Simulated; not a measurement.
# Sc4Co8, PBE: a self-consistent calculation at fixed positions

Program: an electronic-structure code (development build), plane waves with its own PAW datasets. The cell is disordered. It was generated, and needn't be a real material.

## Input

Lengths are in Å, energies in eV and positions fractional. Keys for the starting density, mixing and convergence are left out.

```yaml
crystal:
  lattice:
    - [6.271942, -1.906317, -0.563603]
    - [0.168965, 5.381212, 0.436498]
    - [0.07589, 0.133828, 5.501855]
  atoms:
    - { symbol: Sc, position: [0.241495, 0.931418, 0.640968] }
    - { symbol: Sc, position: [0.672988, 0.08519, 0.70856] }
    - { symbol: Sc, position: [0.957595, 0.138975, 0.341507] }
    - { symbol: Sc, position: [0.868674, 0.61812, 0.861901] }
    - { symbol: Co, position: [0.991138, 0.653591, 0.319967] }
    - { symbol: Co, position: [0.031711, 0.10362, 0.913334] }
    - { symbol: Co, position: [0.282825, 0.930077, 0.132818] }
    - { symbol: Co, position: [0.61062, 0.218542, 0.170879] }
    - { symbol: Co, position: [0.153798, 0.452047, 0.644103] }
    - { symbol: Co, position: [0.403025, 0.373957, 0.405451] }
    - { symbol: Co, position: [0.209596, 0.497252, 0.062785] }
    - { symbol: Co, position: [0.46809, 0.399616, 0.825066] }
kpoints:
  mp_grid: { grid: [3, 4, 4], shift: [0.0, 0.5, 0.5] }
magnetization:
  spin_polarized: false
scf:
  occupations: { method: fermi_dirac }
  lower_state_search: "off"
hamiltonian:
  pseudopotentials: { kind: paw }
  xc: pbe
basis:
  ecutwfc: 420
```

## Result

- Free energy: -49548.4799 eV per cell, -4129.0400 eV per atom (its zero depends on the PAW datasets)
- Energy extrapolated to zero smearing: -49548.1300 eV per cell
- Valence electrons: 180
- k-points at the start of the run: 24
- Spin: not polarised

Electrons near each atom are the smooth valence density's integral over a sphere (radii in Å: Sc 1.40, Co 1.39). The spheres may overlap, only waves up to 11 Å⁻¹ are summed, and the values aren't ionic charges.

| Atom | Electrons |
|---|---|
| Sc 1 | 9.94 |
| Sc 2 | 9.69 |
| Sc 3 | 9.93 |
| Sc 4 | 9.77 |
| Co 5 | 16.76 |
| Co 6 | 17.06 |
| Co 7 | 16.75 |
| Co 8 | 16.72 |
| Co 9 | 17.16 |
| Co 10 | 16.74 |
| Co 11 | 16.98 |
| Co 12 | 16.88 |

Long-wave Fourier components of the smooth valence density, as its integral over the cell times exp(-iG·r), in electrons:

| h k l | d, Å | Re | Im |
|---|---|---|---|
| 1 0 0 | 6.334 | 12.1 | -39.6 |
| 0 0 1 | 5.465 | 16.2 | -4.63 |
| 0 1 0 | 5.187 | -17.8 | -31.4 |
| 1 -1 0 | 4.648 | -1.47 | -11.9 |
| 1 0 -1 | 4.252 | 1.90 | -1.64 |
| 1 0 1 | 4.032 | -1.10 | -2.13 |
| 0 1 1 | 3.939 | 13.5 | -7.64 |
| 1 -1 -1 | 3.767 | 16.7 | -22.2 |
| 0 1 -1 | 3.608 | 4.16 | 2.84 |
| 1 1 0 | 3.583 | 10.0 | 40.4 |
| 1 -1 1 | 3.351 | -19.1 | 16.5 |
| 2 0 0 | 3.167 | 10.8 | -8.74 |
| 2 -1 0 | 3.082 | 4.83 | 12.7 |
| 1 1 1 | 3.039 | 18.8 | -14.1 |

This state isn't known to be the ground state.
